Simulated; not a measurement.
# O6Cr2, r2SCAN: a self-consistent calculation at fixed positions

Program: an electronic-structure code (development build), plane waves with its own PAW datasets. The cell is strained, with displaced atoms. It was generated, and needn't be a real material.

## Input

Lengths are in Å, energies in eV and positions fractional. Keys for the starting density, mixing and convergence are left out.

```yaml
crystal:
  lattice:
    - [2.41369242, 4.29493314, 0.00972249]
    - [2.39176591, -4.28266177, 0.02052283]
    - [-0.03627038, 0.00724861, -5.71348426]
  atoms:
    - { symbol: O, position: [0.14100378, 0.457183, 0.75378535] }
    - { symbol: O, position: [0.45423162, 0.13018852, 0.24772276] }
    - { symbol: Cr, position: [0.9005425, 0.10326187, 0.74857457] }
    - { symbol: Cr, position: [0.09873308, 0.90282976, 0.24911893] }
    - { symbol: O, position: [0.88248289, 0.88044159, 0.99751129] }
    - { symbol: O, position: [0.88819006, 0.89001593, 0.49867814] }
    - { symbol: O, position: [0.65453589, 0.20254039, 0.75008448] }
    - { symbol: O, position: [0.21229836, 0.66151779, 0.25574826] }
kpoints:
  mp_grid: { grid: [4, 4, 3], shift: [0.0, 0.0, 0.0] }
magnetization:
  spin_polarized: false
scf:
  occupations: { method: fermi_dirac, width: 0.0381 }
  lower_state_search: "off"
hamiltonian:
  pseudopotentials: { kind: paw }
  xc: r2scan
basis:
  ecutwfc: 500
```

## Result

- Free energy: -10171.0325 eV per cell, -1271.3791 eV per atom (its zero depends on the PAW datasets)
- Energy extrapolated to zero smearing: -10171.0325 eV per cell
- Valence electrons: 64
- k-points at the start of the run: 26
- Spin: not polarised

Electrons near each atom are the smooth valence density's integral over a sphere (radii in Å: O 0.95, Cr 1.40). The spheres may overlap, only waves up to 11 Å⁻¹ are summed, and the values aren't ionic charges.

| Atom | Electrons |
|---|---|
| O 1 | 5.81 |
| O 2 | 5.81 |
| Cr 3 | 17.16 |
| Cr 4 | 17.05 |
| O 5 | 5.76 |
| O 6 | 5.78 |
| O 7 | 5.78 |
| O 8 | 5.74 |

Long-wave Fourier components of the smooth valence density, as the integral over the cell of the density times exp(-iG·r), in electrons:

| h k l | d, Å | Re | Im |
|---|---|---|---|
| 0 0 1 | 5.713 | -0.02 | 0.04 |
| 1 -1 0 | 4.289 | 2.95 | 0.34 |
| 1 0 0 | 4.201 | 21.9 | 0.69 |
| 0 1 0 | 4.183 | 22.5 | 0.85 |
| 1 -1 1 | 3.434 | -24.3 | -0.44 |
| 1 -1 -1 | 3.426 | 24.5 | -0.09 |
| 1 0 -1 | 3.401 | 17.5 | -3.66 |
| 0 1 -1 | 3.395 | -18.1 | 4.18 |
| 1 0 1 | 3.369 | -17.8 | 3.85 |
| 0 1 1 | 3.356 | 17.6 | -4.01 |
| 0 0 2 | 2.857 | -26.1 | 0.34 |
| 2 -1 0 | 2.463 | 6.43 | 13.4 |
| 1 -2 0 | 2.452 | 5.45 | -13.8 |
| 1 1 0 | 2.403 | 15.2 | 16.6 |

This state isn't known to be the ground state. Spin polarisation was switched off, and a magnetic state may lie much lower.
